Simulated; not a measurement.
# Cs2FeF6Na, r2SCAN +U: a self-consistent calculation at fixed positions

Program: an electronic-structure code (development build), plane waves with its own PAW datasets. The cell is a slab in vacuum. It was generated, and needn't be a real material.

## Input

Lengths are in Å, energies in eV and positions fractional. Keys for the starting density, mixing and convergence are left out.

```yaml
crystal:
  lattice:
    - [10.957791, 0.0, 0.0]
    - [-1.826926, 6.005208, 0.0]
    - [0.0, 0.0, 19.13362979]
  atoms:
    - { symbol: Cs, position: [0.855653, 0.466959, 0.54317418] }
    - { symbol: Cs, position: [0.594976, 0.856465, 0.48656571] }
    - { symbol: Fe, position: [0.957488, 0.034863, 0.44424399], spin: 4.0 }
    - { symbol: F, position: [0.059056, 0.301124, 0.48007373] }
    - { symbol: F, position: [0.357624, 0.458918, 0.54988799] }
    - { symbol: F, position: [0.356356, 0.986944, 0.55575601] }
    - { symbol: F, position: [0.061583, 0.865382, 0.4754403] }
    - { symbol: F, position: [0.862114, 0.982284, 0.53508076] }
    - { symbol: F, position: [0.574049, 0.346164, 0.49717691] }
    - { symbol: Na, position: [0.213283, 0.646003, 0.51530616] }
kpoints:
  mp_grid: { grid: [2, 3, 1], shift: [0.5, 0.0, 0.0] }
magnetization:
  spin_polarized: true
scf:
  occupations: { method: fermi_dirac }
hamiltonian:
  pseudopotentials: { kind: paw }
  xc: r2scan
  hubbard:
    projectors: all-electron-ortho-atomic
    sites: [{ species: Fe, l: d, u_eff: 5.3 }]
efield:
  axis: 3
  dipole_correction: true
basis:
  ecutwfc: 500
```

## Result

- Free energy: -22205.2480 eV per cell, -2220.5248 eV per atom (its zero depends on the PAW datasets)
- Energy extrapolated to zero smearing: -22205.1949 eV per cell
- Valence electrons: 85
- k-points at the start of the run: 3
- Spin: collinear
- Total spin moment of the cell: about 3.0 μB

Electrons near each atom are the smooth valence density's integral over a sphere (radii in Å: Cs 1.40, Fe 1.40, F 0.96, Na 1.40). The spheres may overlap, only waves up to 11 Å⁻¹ are summed, and the values aren't ionic charges. The spin moments are the program's own, from other spheres that don't overlap.

| Atom | Electrons | Spin moment, μB |
|---|---|---|
| Cs 1 | 6.68 | 0.00 |
| Cs 2 | 6.67 | 0.00 |
| Fe 3 | 15.53 | 3.24 |
| F 4 | 6.74 | 0.05 |
| F 5 | 6.52 | -0.41 |
| F 6 | 6.52 | -0.42 |
| F 7 | 6.73 | 0.05 |
| F 8 | 6.70 | 0.03 |
| F 9 | 6.60 | -0.17 |
| Na 10 | 8.18 | 0.00 |

Eigenvalues of the Hubbard occupation matrices (spin up; spin down):

- Fe 3 3d: 0.99 0.99 0.99 1.00 1.00; 0.04 0.04 0.07 0.09 0.98

Long-wave Fourier components of the smooth valence density, as the integral over the cell of the density times exp(-iG·r), in electrons:

| h k l | d, Å | Re | Im |
|---|---|---|---|
| 0 0 1 | 19.134 | -81.7 | 1.27 |
| 1 0 0 | 10.483 | 17.2 | -1.52 |
| 0 0 2 | 9.567 | 72.2 | -2.28 |
| 1 0 1 | 9.194 | -13.6 | -4.98 |
| 1 0 -1 | 9.194 | -19.0 | 8.13 |
| 1 0 2 | 7.067 | 8.96 | 10.5 |
| 1 0 -2 | 7.067 | 18.8 | -13.9 |
| 0 0 3 | 6.378 | -58.4 | 2.86 |
| 1 -1 0 | 6.021 | 9.30 | 9.27 |
| 0 1 0 | 6.005 | 12.1 | -0.64 |
| 1 -1 1 | 5.744 | -5.95 | -14.2 |
| 1 -1 -1 | 5.744 | -11.3 | -3.60 |
| 0 1 1 | 5.730 | -11.9 | -5.11 |
| 0 1 -1 | 5.730 | -10.3 | 6.06 |

This state isn't known to be the ground state.
